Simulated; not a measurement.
# B2Os3Lu, LDA with spin-orbit coupling: a self-consistent calculation at fixed positions

Program: an electronic-structure code (development build), plane waves with its own PAW datasets. The cell is strained, with displaced atoms. It was generated, and needn't be a real material.

## Input

Lengths are in Å, energies in eV and positions fractional. Keys for the starting density, mixing and convergence are left out.

```yaml
crystal:
  lattice:
    - [5.534569, -0.027812, 0.01139]
    - [-2.79137, 4.717643, -0.033293]
    - [0.006398, -0.0179, 3.101341]
  atoms:
    - { symbol: B, position: [0.314677, 0.670434, 0.961527] }
    - { symbol: B, position: [0.663253, 0.346104, 0.012342] }
    - { symbol: Os, position: [0.484692, 0.98093, 0.474746], spin: 2, spin_axis: [0.00206, -0.00577, 0.99998] }
    - { symbol: Os, position: [0.518177, 0.513619, 0.488555], spin: 2, spin_axis: [0.00206, -0.00577, 0.99998] }
    - { symbol: Os, position: [0.958647, 0.482038, 0.502095], spin: 2, spin_axis: [0.00206, -0.00577, 0.99998] }
    - { symbol: Lu, position: [0.024331, 0.013566, 0.99026] }
kpoints:
  mp_grid: { grid: [4, 4, 6], shift: [0.0, 0.0, 0.0] }
magnetization:
  noncollinear: true
  spin_orbit: true
scf:
  occupations: { method: cold, width: 0.0724 }
hamiltonian:
  pseudopotentials: { kind: paw_fr }
  xc: lda
basis:
  ecutwfc: 420
```

## Result

- Free energy: -48249.9702 eV per cell, -8041.6617 eV per atom (its zero depends on the PAW datasets)
- Energy extrapolated to zero smearing: -48249.9702 eV per cell
- Valence electrons: 79
- k-points at the start of the run: 96
- Spin: spinor wavefunctions, with every site's spin moment under 0.01 μB

Electrons near each atom are the smooth valence density's integral over a sphere (radii in Å: B 1.15, Os 1.40, Lu 1.40). The spheres may overlap, only waves up to 11 Å⁻¹ are summed, and the values aren't ionic charges.

| Atom | Electrons |
|---|---|
| B 1 | 3.19 |
| B 2 | 3.44 |
| Os 3 | 15.21 |
| Os 4 | 15.21 |
| Os 5 | 15.31 |
| Lu 6 | 22.97 |

Long-wave Fourier components of the smooth valence density, as its integral over the cell times exp(-iG·r), in electrons:

| h k l | d, Å | Re | Im |
|---|---|---|---|
| 1 -1 0 | 4.791 | 6.30 | -3.65 |
| 1 0 0 | 4.749 | 5.93 | 0.12 |
| 0 1 0 | 4.703 | 6.15 | -0.51 |
| 0 0 1 | 3.101 | -7.68 | -0.73 |
| 2 -1 0 | 2.767 | 10.6 | -4.67 |
| 1 -2 0 | 2.740 | 10.3 | 1.77 |
| 1 1 0 | 2.716 | 10.3 | -10.2 |
| 1 -1 1 | 2.615 | 21.9 | 1.34 |
| 0 1 -1 | 2.603 | 22.3 | -2.12 |
| 1 0 -1 | 2.599 | 21.8 | -7.32 |
| 1 0 1 | 2.594 | 22.6 | -1.78 |
| 1 -1 -1 | 2.592 | 22.2 | -1.43 |
| 0 1 1 | 2.575 | 22.0 | -1.88 |
| 2 -2 0 | 2.396 | 34.0 | -0.94 |

This state isn't known to be the ground state.
